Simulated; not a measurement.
# Sr2Cr3S2O2, a composed functional +U: a self-consistent calculation at fixed positions

Program: an electronic-structure code (development build), plane waves with its own PAW datasets. The cell is a known structure type with other elements put in, at an estimated volume. It was generated, and needn't be a real material.

## Input

Lengths are in Å, energies in eV and positions fractional. Keys for the starting density, mixing and convergence are left out.

```yaml
crystal:
  lattice:
    - [0.0, 3.938312, 0.0]
    - [3.938312, 0.0, 0.0]
    - [1.969156, 1.969156, -9.1513]
  atoms:
    - { symbol: Sr, position: [0.5921, 0.5921, 0.8158] }
    - { symbol: Sr, position: [0.4079, 0.4079, 0.1842] }
    - { symbol: Cr, position: [0.0, 0.0, 0.0], spin: 3.0 }
    - { symbol: S, position: [0.171, 0.171, 0.658] }
    - { symbol: S, position: [0.829, 0.829, 0.342] }
    - { symbol: Cr, position: [0.25, 0.75, 0.5], spin: 3.0 }
    - { symbol: Cr, position: [0.75, 0.25, 0.5], spin: 3.0 }
    - { symbol: O, position: [0.0, 0.5, 0.0] }
    - { symbol: O, position: [0.5, 0.0, 0.0] }
kpoints:
  mp_grid: { grid: [5, 5, 2], shift: [0.0, 0.0, 0.0] }
magnetization:
  spin_polarized: true
scf:
  occupations: { method: fermi_dirac }
hamiltonian:
  pseudopotentials: { kind: paw }
  xc: { exchange: b88, correlation: pbe }
  hubbard: { sites: [{ species: Cr, l: d, u_eff: 5.74 }], projectors: atomic }
basis:
  ecutwfc: 420
```

## Result

- Free energy: -20214.4687 eV per cell, -2246.0521 eV per atom (its zero depends on the PAW datasets)
- Energy extrapolated to zero smearing: -20214.4686 eV per cell
- Valence electrons: 86
- k-points at the start of the run: 26 (the crystal's symmetry wasn't imposed)
- Spin: collinear
- Total spin moment of the cell: about 4.0 μB

Electrons near each atom are the smooth valence density's integral over a sphere (radii in Å: Sr 1.40, Cr 1.40, S 1.32, O 0.95). The spheres may overlap, only waves up to 11 Å⁻¹ are summed, and the values aren't ionic charges. The spin moments are the program's own, from other spheres that don't overlap.

| Atom | Electrons | Spin moment, μB |
|---|---|---|
| Sr 1 | 8.13 | 0.01 |
| Sr 2 | 8.13 | 0.01 |
| Cr 3 | 13.85 | 2.95 |
| S 4 | 5.59 | 0.01 |
| S 5 | 5.59 | 0.01 |
| Cr 6 | 13.45 | 3.78 |
| Cr 7 | 13.45 | -3.77 |
| O 8 | 5.76 | -0.03 |
| O 9 | 5.76 | -0.03 |

Long-wave Fourier components of the smooth valence density, as its integral over the cell times exp(-iG·r), in electrons:

| h k l | d, Å | Re | Im |
|---|---|---|---|
| 0 0 1 | 9.151 | -0.39 | 0.00 |
| 0 0 2 | 4.576 | 32.8 | 0.00 |
| 0 1 0 | 3.850 | 4.24 | 0.00 |
| 0 1 1 | 3.850 | 4.24 | 0.00 |
| 1 0 0 | 3.850 | 4.24 | 0.00 |
| 1 0 1 | 3.850 | 4.24 | 0.00 |
| 0 1 -1 | 3.309 | 5.40 | 0.00 |
| 1 0 -1 | 3.309 | 5.40 | 0.00 |
| 0 1 2 | 3.309 | 5.40 | 0.00 |
| 1 0 2 | 3.309 | 5.40 | 0.00 |
| 0 0 3 | 3.050 | -4.01 | 0.00 |
| 1 1 1 | 2.785 | -4.59 | 0.00 |
| 1 -1 0 | 2.785 | -4.59 | 0.00 |
| 0 1 3 | 2.681 | 19.1 | 0.00 |

This state isn't known to be the ground state.
